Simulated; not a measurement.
# Tl3AsS3, a composed functional: a self-consistent calculation at fixed positions

Program: an electronic-structure code (development build), plane waves with its own PAW datasets. The cell is disordered. It was generated, and needn't be a real material.

## Input

Lengths are in Å, energies in eV and positions fractional. Keys for the starting density, mixing and convergence are left out.

```yaml
crystal:
  lattice:
    - [5.326737, 0.234325, 0.826718]
    - [-1.079798, 5.00171, -1.677034]
    - [0.281318, 1.240299, 7.301371]
  atoms:
    - { symbol: Tl, position: [0.765553, 0.360807, 0.315563] }
    - { symbol: Tl, position: [0.162318, 0.120018, 0.496123] }
    - { symbol: Tl, position: [0.01495, 0.782619, 0.857563] }
    - { symbol: As, position: [0.687197, 0.229683, 0.805318] }
    - { symbol: S, position: [0.433022, 0.926342, 0.103307] }
    - { symbol: S, position: [0.596248, 0.845986, 0.5007] }
    - { symbol: S, position: [0.205761, 0.351235, 0.992772] }
kpoints:
  mp_grid: { grid: [4, 4, 3], shift: [0.0, 0.0, 0.5] }
magnetization:
  spin_polarized: false
scf:
  occupations: { method: fermi_dirac }
  lower_state_search: "off"
hamiltonian:
  pseudopotentials: { kind: paw }
  xc: { exchange: r2scan, correlation: pbesol }
basis:
  ecutwfc: 500
```

## Result

- Free energy: -42012.9287 eV per cell, -6001.8470 eV per atom (its zero depends on the PAW datasets)
- Energy extrapolated to zero smearing: -42012.8813 eV per cell
- Valence electrons: 72
- k-points at the start of the run: 26
- Spin: not polarised

Electrons near each atom are the smooth valence density's integral over a sphere (radii in Å: Tl 1.40, As 1.40, S 1.32). The spheres may overlap, only waves up to 11 Å⁻¹ are summed, and the values aren't ionic charges.

| Atom | Electrons |
|---|---|
| Tl 1 | 11.15 |
| Tl 2 | 11.17 |
| Tl 3 | 11.14 |
| As 4 | 13.49 |
| S 5 | 5.02 |
| S 6 | 5.09 |
| S 7 | 5.04 |

Long-wave Fourier components of the smooth valence density, as its integral over the cell times exp(-iG·r), in electrons:

| h k l | d, Å | Re | Im |
|---|---|---|---|
| 0 0 1 | 7.212 | 0.07 | 8.18 |
| 0 1 0 | 5.229 | 8.65 | -15.3 |
| 1 0 0 | 5.205 | 4.77 | 8.59 |
| 1 0 1 | 4.605 | -1.68 | 4.12 |
| 0 1 -1 | 4.507 | -3.09 | -0.16 |
| 1 -1 0 | 4.074 | -10.5 | -12.0 |
| 0 1 1 | 4.005 | -5.43 | 11.0 |
| 1 -1 1 | 3.955 | -4.41 | -3.70 |
| 1 0 -1 | 3.918 | 2.80 | -3.81 |
| 0 0 2 | 3.606 | 0.02 | 18.4 |
| 1 1 0 | 3.396 | 7.45 | -2.92 |
| 1 -1 -1 | 3.244 | -12.6 | -1.02 |
| 1 0 2 | 3.230 | -9.06 | -11.9 |
| 0 1 -2 | 3.157 | 2.48 | 9.00 |

This state isn't known to be the ground state.
